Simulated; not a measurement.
# TiO6N3Tl, r2SCAN: a self-consistent calculation at fixed positions

Program: an electronic-structure code (development build), plane waves with its own PAW datasets. The cell is a known structure type with other elements put in, at an estimated volume. It was generated, and needn't be a real material.

## Input

Lengths are in Å, energies in eV and positions fractional. Keys for the starting density, mixing and convergence are left out.

```yaml
crystal:
  lattice:
    - [3.76464794, 2.17351761, 3.03928939]
    - [-3.76464794, 2.17351761, 3.03928939]
    - [0.0, -4.34704537, 3.03928939]
  atoms:
    - { symbol: Ti, position: [0.0913, 0.0912, 0.0913] }
    - { symbol: O, position: [0.2946, 0.1792, 0.6661] }
    - { symbol: O, position: [0.6661, 0.2946, 0.1792] }
    - { symbol: O, position: [0.1792, 0.6661, 0.2946] }
    - { symbol: O, position: [0.9009, 0.2041, 0.7016] }
    - { symbol: O, position: [0.7016, 0.9009, 0.2041] }
    - { symbol: O, position: [0.2041, 0.7016, 0.9009] }
    - { symbol: "N", position: [0.0827, 0.1282, 0.5816] }
    - { symbol: "N", position: [0.5816, 0.0827, 0.1282] }
    - { symbol: "N", position: [0.1282, 0.5816, 0.0827] }
    - { symbol: Tl, position: [0.6251, 0.625, 0.6251] }
kpoints:
  mp_grid: { grid: [4, 4, 4], shift: [0.0, 0.0, 0.0] }
magnetization:
  spin_polarized: false
scf:
  occupations: { method: fermi_dirac }
  lower_state_search: "off"
hamiltonian:
  pseudopotentials: { kind: paw }
  xc: r2scan
basis:
  ecutwfc: 500
```

## Result

- Free energy: -18517.4147 eV per cell, -1683.4013 eV per atom (its zero depends on the PAW datasets)
- Energy extrapolated to zero smearing: -18517.2610 eV per cell
- Valence electrons: 76
- k-points at the start of the run: 36
- Spin: not polarised

Electrons near each atom are the smooth valence density's integral over a sphere (radii in Å: Ti 1.40, O 0.95, N 1.02, Tl 1.40). The spheres may overlap, only waves up to 11 Å⁻¹ are summed, and the values aren't ionic charges.

| Atom | Electrons |
|---|---|
| Ti 1 | 10.36 |
| O 2 | 6.00 |
| O 3 | 6.00 |
| O 4 | 6.00 |
| O 5 | 6.04 |
| O 6 | 6.04 |
| O 7 | 6.04 |
| N 8 | 6.20 |
| N 9 | 6.20 |
| N 10 | 6.20 |
| Tl 11 | 11.11 |

Long-wave Fourier components of the smooth valence density, as its integral over the cell times exp(-iG·r), in electrons:

| h k l | d, Å | Re | Im |
|---|---|---|---|
| 0 0 1 | 5.304 | 6.24 | -3.41 |
| 0 1 0 | 5.304 | 6.24 | -3.41 |
| 1 0 0 | 5.304 | 6.24 | -3.41 |
| 0 1 -1 | 3.765 | 3.44 | 4.95 |
| 1 0 -1 | 3.765 | 3.44 | -4.94 |
| 1 -1 0 | 3.765 | 3.44 | 4.93 |
| 0 1 1 | 3.736 | 8.06 | -5.84 |
| 1 0 1 | 3.736 | 8.05 | -5.85 |
| 1 1 0 | 3.736 | 8.06 | -5.84 |
| 1 -1 1 | 3.070 | -10.9 | 10.7 |
| 1 -1 -1 | 3.070 | -10.9 | -10.7 |
| 1 1 -1 | 3.070 | -10.9 | 10.7 |
| 1 1 1 | 3.039 | 18.8 | 8.85 |
| 0 0 2 | 2.652 | -7.66 | -24.5 |

This state isn't known to be the ground state.
